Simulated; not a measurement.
# Rh3BGd, PBE: a self-consistent calculation at fixed positions

Program: an electronic-structure code (development build), plane waves with its own PAW datasets. The cell is strained, with displaced atoms. It was generated, and needn't be a real material.

## Input

Lengths are in Å, energies in eV and positions fractional. Keys for the starting density, mixing and convergence are left out.

```yaml
crystal:
  lattice:
    - [4.209476, 0.004404, -0.008768]
    - [0.004404, 4.129984, 0.02508]
    - [-0.008768, 0.02508, 4.143209]
  atoms:
    - { symbol: Rh, position: [0.013816, 0.526126, 0.488048] }
    - { symbol: Rh, position: [0.497897, 0.011195, 0.484519] }
    - { symbol: Rh, position: [0.497649, 0.506098, 0.014266] }
    - { symbol: B, position: [0.507883, 0.511645, 0.514278] }
    - { symbol: Gd, position: [0.995652, 0.009614, 0.012288] }
kpoints:
  mp_grid: { grid: [4, 4, 4], shift: [0.5, 0.5, 0.0] }
magnetization:
  spin_polarized: false
scf:
  occupations: { method: fermi_dirac }
  lower_state_search: "off"
hamiltonian:
  pseudopotentials: { kind: paw }
  xc: pbe
basis:
  ecutwfc: 420
```

## Result

- Free energy: -28692.8867 eV per cell, -5738.5773 eV per atom (its zero depends on the PAW datasets)
- Energy extrapolated to zero smearing: -28692.3999 eV per cell
- Valence electrons: 72
- k-points at the start of the run: 32
- Spin: not polarised

Electrons near each atom are the smooth valence density's integral over a sphere (radii in Å: Rh 1.40, B 1.15, Gd 1.40). The spheres may overlap, only waves up to 11 Å⁻¹ are summed, and the values aren't ionic charges.

| Atom | Electrons |
|---|---|
| Rh 1 | 16.49 |
| Rh 2 | 16.53 |
| Rh 3 | 16.52 |
| B 4 | 3.48 |
| Gd 5 | 16.01 |

Long-wave Fourier components of the smooth valence density, as its integral over the cell times exp(-iG·r), in electrons:

| h k l | d, Å | Re | Im |
|---|---|---|---|
| 1 0 0 | 4.209 | -2.05 | -1.07 |
| 0 0 1 | 4.143 | -1.97 | -4.31 |
| 0 1 0 | 4.130 | -1.84 | 1.09 |
| 1 0 -1 | 2.959 | 1.20 | 0.87 |
| 1 1 0 | 2.951 | 1.42 | 2.49 |
| 1 0 1 | 2.946 | 1.03 | 1.37 |
| 1 -1 0 | 2.945 | 1.10 | -0.20 |
| 0 1 1 | 2.943 | 1.02 | -1.52 |
| 0 1 -1 | 2.907 | 0.92 | -1.06 |
| 1 -1 -1 | 2.413 | 33.1 | 2.39 |
| 1 1 1 | 2.410 | 33.0 | -2.87 |
| 1 1 -1 | 2.397 | 32.4 | -3.09 |
| 1 -1 1 | 2.387 | 32.6 | 2.64 |
| 2 0 0 | 2.105 | 29.1 | -0.53 |

This state isn't known to be the ground state.
